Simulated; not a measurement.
# BaZnO2, PBE: a self-consistent calculation at fixed positions

Program: an electronic-structure code (development build), plane waves with its own PAW datasets. The cell is a crystal's, with a point defect. It was generated, and needn't be a real material.

## Input

Lengths are in Å, energies in eV and positions fractional. Keys for the starting density, mixing and convergence are left out.

```yaml
crystal:
  lattice:
    - [4.063648, 0.016487, 0.00219]
    - [0.016487, 4.063115, 0.000891]
    - [0.00219, 0.000891, 3.967539]
  atoms:
    - { symbol: Ba, position: [0.007166, 0.014653, 0.958611] }
    - { symbol: Zn, position: [0.485795, 0.515642, 0.480606] }
    - { symbol: O, position: [0.441842, 0.506682, 0.99835] }
    - { symbol: O, position: [0.007838, 0.503831, 0.513237] }
kpoints:
  mp_grid: { grid: [5, 5, 5], shift: [0.5, 0.5, 0.0] }
magnetization:
  spin_polarized: false
scf:
  occupations: { method: fermi_dirac, width: 0.0963 }
  lower_state_search: "off"
hamiltonian:
  pseudopotentials: { kind: paw }
  xc: pbe
basis:
  ecutwfc: 420
```

## Result

- Free energy: -10405.3521 eV per cell, -2601.3380 eV per atom (its zero depends on the PAW datasets)
- Energy extrapolated to zero smearing: -10405.3432 eV per cell
- Valence electrons: 34
- k-points at the start of the run: 63
- Spin: not polarised

Electrons near each atom are the smooth valence density's integral over a sphere (radii in Å: Ba 1.40, Zn 1.40, O 0.95). The spheres may overlap, only waves up to 11 Å⁻¹ are summed, and the values aren't ionic charges.

| Atom | Electrons |
|---|---|
| Ba 1 | 7.41 |
| Zn 2 | 11.69 |
| O 3 | 5.64 |
| O 4 | 5.63 |

Long-wave Fourier components of the smooth valence density, as the integral over the cell of the density times exp(-iG·r), in electrons:

| h k l | d, Å | Re | Im |
|---|---|---|---|
| 1 0 0 | 4.064 | -3.73 | -3.22 |
| 0 1 0 | 4.063 | -14.9 | 0.81 |
| 0 0 1 | 3.967 | -4.26 | 0.68 |
| 1 1 0 | 2.885 | 11.2 | 1.19 |
| 1 -1 0 | 2.862 | 10.8 | 3.51 |
| 1 0 1 | 2.840 | 2.54 | 1.34 |
| 0 1 1 | 2.839 | 11.2 | 0.38 |
| 0 1 -1 | 2.838 | 10.9 | -2.36 |
| 1 0 -1 | 2.837 | 2.58 | -2.86 |
| 1 1 1 | 2.334 | 1.70 | 0.06 |
| 1 1 -1 | 2.332 | 1.65 | 1.41 |
| 1 -1 1 | 2.321 | 1.78 | -0.56 |
| 1 -1 -1 | 2.320 | 1.54 | 0.77 |
| 2 0 0 | 2.032 | 12.8 | 2.78 |

This state isn't known to be the ground state.
